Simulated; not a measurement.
# B2Os3Ge, PBE: a self-consistent calculation at fixed positions

Program: an electronic-structure code (development build), plane waves with its own PAW datasets. The cell is a known structure type with other elements put in, then strained and with its atoms displaced. It was generated, and needn't be a real material.

## Input

Lengths are in Å, energies in eV and positions fractional. Keys for the starting density, mixing and convergence are left out.

```yaml
crystal:
  lattice:
    - [5.416751, -0.001835, -0.001479]
    - [-2.709965, 4.691093, -0.00043]
    - [-0.000831, -0.000759, 3.044138]
  atoms:
    - { symbol: B, position: [0.351838, 0.67994, 0.979809] }
    - { symbol: B, position: [0.640824, 0.332591, 0.009329] }
    - { symbol: Os, position: [0.504926, 0.004451, 0.50728] }
    - { symbol: Os, position: [0.488334, 0.507063, 0.501542] }
    - { symbol: Os, position: [0.001611, 0.484599, 0.494405] }
    - { symbol: Ge, position: [0.99736, 0.005141, 0.987929] }
kpoints:
  mp_grid: { grid: [4, 4, 6], shift: [0.0, 0.0, 0.5] }
magnetization:
  spin_polarized: false
scf:
  occupations: { method: fermi_dirac }
  lower_state_search: "off"
hamiltonian:
  pseudopotentials: { kind: paw }
  xc: pbe
basis:
  ecutwfc: 420
```

## Result

- Free energy: -38757.7459 eV per cell, -6459.6243 eV per atom (its zero depends on the PAW datasets)
- Energy extrapolated to zero smearing: -38757.6600 eV per cell
- Valence electrons: 68
- k-points at the start of the run: 48
- Spin: not polarised

Electrons near each atom are the smooth valence density's integral over a sphere (radii in Å: B 1.15, Os 1.40, Ge 1.40). The spheres may overlap, only waves up to 11 Å⁻¹ are summed, and the values aren't ionic charges.

| Atom | Electrons |
|---|---|
| B 1 | 3.49 |
| B 2 | 3.31 |
| Os 3 | 15.29 |
| Os 4 | 15.37 |
| Os 5 | 15.11 |
| Ge 6 | 12.62 |

Long-wave Fourier components of the smooth valence density, as its integral over the cell times exp(-iG·r), in electrons:

| h k l | d, Å | Re | Im |
|---|---|---|---|
| 1 -1 0 | 4.692 | -2.63 | 3.31 |
| 0 1 0 | 4.690 | -2.74 | -1.29 |
| 1 0 0 | 4.689 | -3.43 | -0.54 |
| 0 0 1 | 3.044 | -15.1 | 1.04 |
| 1 -2 0 | 2.709 | 3.03 | -2.23 |
| 2 -1 0 | 2.708 | 3.26 | -0.12 |
| 1 1 0 | 2.707 | 3.16 | -0.15 |
| 1 0 -1 | 2.554 | 14.7 | 0.59 |
| 1 -1 -1 | 2.554 | 15.5 | -1.96 |
| 0 1 -1 | 2.554 | 15.3 | -0.78 |
| 1 -1 1 | 2.554 | 15.0 | -0.77 |
| 0 1 1 | 2.553 | 14.9 | 1.54 |
| 1 0 1 | 2.553 | 15.0 | 0.43 |
| 2 -2 0 | 2.346 | 26.7 | 0.79 |

This state isn't known to be the ground state.
